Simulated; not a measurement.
# Pt3La, HSE06: a self-consistent calculation at fixed positions

Program: an electronic-structure code (development build), plane waves with its own PAW datasets. The cell matches entry 2310234 of the Crystallography Open Database, at 1.045 times its volume per atom.

## Input

Lengths are in Å, energies in eV and positions fractional. Keys for the starting density, mixing and convergence are left out.

```yaml
crystal:
  lattice:
    - [4.134785, 0.0, 0.0]
    - [0.0, 4.134785, 0.0]
    - [0.0, 0.0, 4.134785]
  atoms:
    - { symbol: Pt, position: [0.0, 0.5, 0.5] }
    - { symbol: Pt, position: [0.5, 0.0, 0.5] }
    - { symbol: Pt, position: [0.5, 0.5, 0.0] }
    - { symbol: La, position: [0.0, 0.0, 0.0] }
kpoints:
  mp_grid: { grid: [3, 3, 3], shift: [0, 0, 0] }
magnetization:
  spin_polarized: false
scf:
  occupations: { method: gaussian, width: 0.0141 }
hamiltonian:
  pseudopotentials: { kind: paw }
  xc: hse06
basis:
  ecutwfc: 420
```

## Result

The hybrid ran on the mesh above. Its free energy and density were then corrected to a 4×4×4 mesh, by adding the change that a PBE run showed between the two meshes.

- Free energy: -43833.7924 eV per cell, -10958.4481 eV per atom (its zero depends on the PAW datasets)
- Valence electrons: 65
- k-points at the start of the run: 4
- Spin: not polarised

Electrons near each atom are the smooth valence density's integral over a sphere (radii in Å: Pt 1.40, La 1.40). The spheres may overlap, only waves up to 11 Å⁻¹ are summed, and the values aren't ionic charges.

| Atom | Electrons |
|---|---|
| Pt 1 | 17.06 |
| Pt 2 | 17.06 |
| Pt 3 | 17.06 |
| La 4 | 8.49 |

Long-wave Fourier components of the smooth valence density, as its integral over the cell times exp(-iG·r), in electrons:

| h k l | d, Å | Re | Im |
|---|---|---|---|
| 0 0 1 | 4.135 | -7.46 | 0.00 |
| 0 1 0 | 4.135 | -7.46 | 0.00 |
| 1 0 0 | 4.135 | -7.46 | 0.00 |
| 0 1 1 | 2.924 | -6.80 | 0.00 |
| 0 1 -1 | 2.924 | -6.80 | 0.00 |
| 1 0 1 | 2.924 | -6.80 | 0.00 |
| 1 0 -1 | 2.924 | -6.80 | 0.00 |
| 1 1 0 | 2.924 | -6.80 | 0.00 |
| 1 -1 0 | 2.924 | -6.80 | 0.00 |
| 1 1 1 | 2.387 | 27.6 | 0.00 |
| 1 1 -1 | 2.387 | 27.6 | 0.00 |
| 1 -1 1 | 2.387 | 27.6 | 0.00 |
| 1 -1 -1 | 2.387 | 27.6 | 0.00 |
| 0 0 2 | 2.067 | 21.8 | 0.00 |

This state isn't known to be the ground state.
